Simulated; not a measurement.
# Ru4Ni6Bi4, r2SCAN: a self-consistent calculation at fixed positions

Program: an electronic-structure code (development build), plane waves with its own PAW datasets. The cell is a known structure type with other elements put in, at an estimated volume. It was generated, and needn't be a real material.

## Input

Lengths are in Å, energies in eV and positions fractional. Keys for the starting density, mixing and convergence are left out.

```yaml
crystal:
  lattice:
    - [5.322143, 3.882547, 0.0]
    - [5.322143, -3.882547, 0.0]
    - [-0.059793, -3.882547, -5.595998]
  atoms:
    - { symbol: Ru, position: [0.4998, 0.7435, 0.1901] }
    - { symbol: Ru, position: [0.0664, 0.6903, 0.8099] }
    - { symbol: Ru, position: [0.5002, 0.2565, 0.8099] }
    - { symbol: Ru, position: [0.9336, 0.3097, 0.1901] }
    - { symbol: Ni, position: [0.0, 0.0, 0.5] }
    - { symbol: Ni, position: [0.5, 0.5, 0.5] }
    - { symbol: Bi, position: [0.5157, 0.2177, 0.298] }
    - { symbol: Bi, position: [0.4843, 0.7823, 0.702] }
    - { symbol: Ni, position: [0.2276, 0.018, 0.2096] }
    - { symbol: Ni, position: [0.7724, 0.982, 0.7904] }
    - { symbol: Bi, position: [0.994, 0.2509, 0.7431] }
    - { symbol: Bi, position: [0.006, 0.7491, 0.2569] }
    - { symbol: Ni, position: [0.7737, 0.7263, 0.5] }
    - { symbol: Ni, position: [0.2263, 0.2737, 0.5] }
kpoints:
  mp_grid: { grid: [4, 4, 3], shift: [0.5, 0.5, 0.0] }
magnetization:
  spin_polarized: false
scf:
  occupations: { method: gaussian, width: 0.0169 }
  lower_state_search: "off"
hamiltonian:
  pseudopotentials: { kind: paw }
  xc: r2scan
basis:
  ecutwfc: 500
```

## Result

- Free energy: -108264.0324 eV per cell, -7733.1452 eV per atom (its zero depends on the PAW datasets)
- Energy extrapolated to zero smearing: -108264.0307 eV per cell
- Valence electrons: 232
- k-points at the start of the run: 24
- Spin: not polarised

Electrons near each atom are the smooth valence density's integral over a sphere (radii in Å: Ru 1.40, Ni 1.38, Bi 1.40). The spheres may overlap, only waves up to 11 Å⁻¹ are summed, and the values aren't ionic charges.

| Atom | Electrons |
|---|---|
| Ru 1 | 15.37 |
| Ru 2 | 15.37 |
| Ru 3 | 15.37 |
| Ru 4 | 15.37 |
| Ni 5 | 18.41 |
| Ni 6 | 18.41 |
| Bi 7 | 12.96 |
| Bi 8 | 12.96 |
| Ni 9 | 18.35 |
| Ni 10 | 18.35 |
| Bi 11 | 13.01 |
| Bi 12 | 13.01 |
| Ni 13 | 18.40 |
| Ni 14 | 18.40 |

Long-wave Fourier components of the smooth valence density, as its integral over the cell times exp(-iG·r), in electrons:

| h k l | d, Å | Re | Im |
|---|---|---|---|
| 0 0 1 | 5.596 | -45.8 | 0.00 |
| 1 0 -1 | 5.487 | 21.4 | 0.00 |
| 0 1 0 | 5.487 | 21.4 | 0.00 |
| 0 1 1 | 5.457 | 7.28 | 0.00 |
| 1 0 0 | 5.457 | 7.27 | 0.00 |
| 1 1 0 | 5.322 | 1.47 | 0.00 |
| 1 -1 -1 | 3.882 | -32.1 | 0.00 |
| 1 1 -1 | 3.877 | 35.7 | 0.00 |
| 1 1 1 | 3.836 | -32.6 | 0.00 |
| 1 0 -2 | 3.215 | 7.97 | 0.00 |
| 0 1 -1 | 3.215 | 7.98 | 0.00 |
| 0 1 2 | 3.198 | -17.9 | 0.00 |
| 1 0 1 | 3.198 | -17.9 | 0.00 |
| 1 -1 -2 | 3.190 | 42.7 | 0.00 |

This state isn't known to be the ground state.
